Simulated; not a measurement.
# Ti2Ge2Y2, LDA: a self-consistent calculation at fixed positions

Program: an electronic-structure code (development build), plane waves with its own PAW datasets. The cell is a known structure type with other elements put in, then strained and with its atoms displaced. It was generated, and needn't be a real material.

## Input

Lengths are in Å, energies in eV and positions fractional. Keys for the starting density, mixing and convergence are left out.

```yaml
crystal:
  lattice:
    - [4.090117, 0.031657, -0.066958]
    - [0.031657, 4.119613, 0.113148]
    - [-0.126247, 0.213337, 7.496616]
  atoms:
    - { symbol: Ti, position: [0.737937, 0.204818, 0.970125] }
    - { symbol: Ti, position: [0.335092, 0.743161, 0.033177] }
    - { symbol: Ge, position: [0.300403, 0.193786, 0.248156] }
    - { symbol: Ge, position: [0.809077, 0.709174, 0.744881] }
    - { symbol: "Y", position: [0.162392, 0.201134, 0.671766] }
    - { symbol: "Y", position: [0.732769, 0.725174, 0.331747] }
kpoints:
  mp_grid: { grid: [5, 5, 3], shift: [0.0, 0.0, 0.5] }
magnetization:
  spin_polarized: false
scf:
  occupations: { method: gaussian, width: 0.1275 }
  lower_state_search: "off"
hamiltonian:
  pseudopotentials: { kind: paw }
  xc: lda
basis:
  ecutwfc: 420
```

## Result

- Free energy: -20825.3622 eV per cell, -3470.8937 eV per atom (its zero depends on the PAW datasets)
- Energy extrapolated to zero smearing: -20825.3367 eV per cell
- Valence electrons: 74
- k-points at the start of the run: 38
- Spin: not polarised

Electrons near each atom are the smooth valence density's integral over a sphere (radii in Å: Ti 1.40, Ge 1.40, Y 1.40). The spheres may overlap, only waves up to 11 Å⁻¹ are summed, and the values aren't ionic charges.

| Atom | Electrons |
|---|---|
| Ti 1 | 10.97 |
| Ti 2 | 11.04 |
| Ge 3 | 13.23 |
| Ge 4 | 13.27 |
| Y 5 | 9.09 |
| Y 6 | 9.03 |

Long-wave Fourier components of the smooth valence density, as its integral over the cell times exp(-iG·r), in electrons:

| h k l | d, Å | Re | Im |
|---|---|---|---|
| 0 0 1 | 7.485 | 12.0 | -0.12 |
| 0 1 0 | 4.114 | 4.30 | 0.95 |
| 1 0 0 | 4.088 | -1.77 | 2.05 |
| 0 0 2 | 3.742 | -13.2 | -1.15 |
| 0 1 1 | 3.694 | -4.56 | -3.74 |
| 1 0 -1 | 3.640 | 6.68 | -11.5 |
| 1 0 1 | 3.538 | -19.0 | 11.7 |
| 0 1 -1 | 3.523 | 8.01 | 2.99 |
| 1 1 0 | 2.925 | -14.5 | -5.26 |
| 1 -1 0 | 2.876 | 12.1 | -5.29 |
| 0 1 2 | 2.849 | -2.02 | -1.00 |
| 1 0 -2 | 2.808 | 6.70 | 2.47 |
| 1 -1 -1 | 2.743 | -15.6 | 4.60 |
| 1 1 1 | 2.739 | 15.4 | 2.62 |

This state isn't known to be the ground state.
